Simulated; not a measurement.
# O6Ge6Li, a composed functional: a self-consistent calculation at fixed positions

Program: an electronic-structure code (development build), plane waves with its own PAW datasets. The cell is a known structure type with other elements put in, at an estimated volume, with no exact symmetry. It was generated, and needn't be a real material.

## Input

Lengths are in Å, energies in eV and positions fractional. Keys for the starting density, mixing and convergence are left out.

```yaml
crystal:
  lattice:
    - [4.83811102, 0.00889817, -0.00229327]
    - [-2.41134996, 4.25125744, 0.02253549]
    - [-0.00351116, 0.03781418, 7.42016048]
  atoms:
    - { symbol: O, position: [0.480556, 0.980407, 0.277942] }
    - { symbol: O, position: [0.47156, 0.494891, 0.281322] }
    - { symbol: O, position: [0.982978, 0.455668, 0.237363] }
    - { symbol: O, position: [0.999924, 0.518081, 0.743841] }
    - { symbol: O, position: [0.503918, 0.458664, 0.750645] }
    - { symbol: O, position: [0.500973, 0.005495, 0.734592] }
    - { symbol: Ge, position: [0.985763, 0.006661, 0.360787] }
    - { symbol: Ge, position: [0.983463, 0.006447, 0.661377] }
    - { symbol: Ge, position: [0.344678, 0.650337, 0.479672] }
    - { symbol: Ge, position: [0.673651, 0.358157, 0.488664] }
    - { symbol: Li, position: [0.008042, 0.014098, 0.002048] }
    - { symbol: Ge, position: [0.319327, 0.644178, 0.005026] }
    - { symbol: Ge, position: [0.743954, 0.346474, 0.971034] }
kpoints:
  mp_grid: { grid: [4, 4, 3], shift: [0.0, 0.5, 0.5] }
magnetization:
  spin_polarized: false
scf:
  occupations: { method: fermi_dirac, width: 0.0159 }
  lower_state_search: "off"
hamiltonian:
  pseudopotentials: { kind: paw }
  xc: { exchange: b88, correlation: lda }
basis:
  ecutwfc: 420
```

## Result

- Free energy: -29692.0590 eV per cell, -2284.0045 eV per atom (its zero depends on the PAW datasets)
- Energy extrapolated to zero smearing: -29692.0543 eV per cell
- Valence electrons: 123
- k-points at the start of the run: 24
- Spin: not polarised

Electrons near each atom are the smooth valence density's integral over a sphere (radii in Å: O 0.95, Ge 1.40, Li 1.40). The spheres may overlap, only waves up to 11 Å⁻¹ are summed, and the values aren't ionic charges.

| Atom | Electrons |
|---|---|
| O 1 | 5.60 |
| O 2 | 5.68 |
| O 3 | 5.58 |
| O 4 | 5.61 |
| O 5 | 5.54 |
| O 6 | 5.53 |
| Ge 7 | 12.96 |
| Ge 8 | 12.89 |
| Ge 9 | 13.25 |
| Ge 10 | 12.95 |
| Li 11 | 2.74 |
| Ge 12 | 12.75 |
| Ge 13 | 13.02 |

Long-wave Fourier components of the smooth valence density, as its integral over the cell times exp(-iG·r), in electrons:

| h k l | d, Å | Re | Im |
|---|---|---|---|
| 0 0 1 | 7.420 | -15.0 | 0.58 |
| 0 1 0 | 4.255 | -12.4 | -3.03 |
| 1 0 0 | 4.213 | -2.43 | 2.94 |
| 1 -1 0 | 4.199 | -8.61 | 6.19 |
| 0 0 2 | 3.710 | 7.57 | 9.70 |
| 0 1 1 | 3.708 | -8.40 | 0.75 |
| 0 1 -1 | 3.675 | -12.9 | -1.66 |
| 1 0 1 | 3.670 | -5.96 | 1.00 |
| 1 -1 -1 | 3.664 | -20.8 | 1.31 |
| 1 0 -1 | 3.657 | 1.82 | -2.58 |
| 1 -1 1 | 3.646 | -10.1 | 1.40 |
| 0 1 2 | 2.811 | -15.5 | -1.07 |
| 1 0 2 | 2.790 | -11.9 | -3.30 |
| 1 -1 -2 | 2.788 | -14.5 | 3.77 |

This state isn't known to be the ground state.
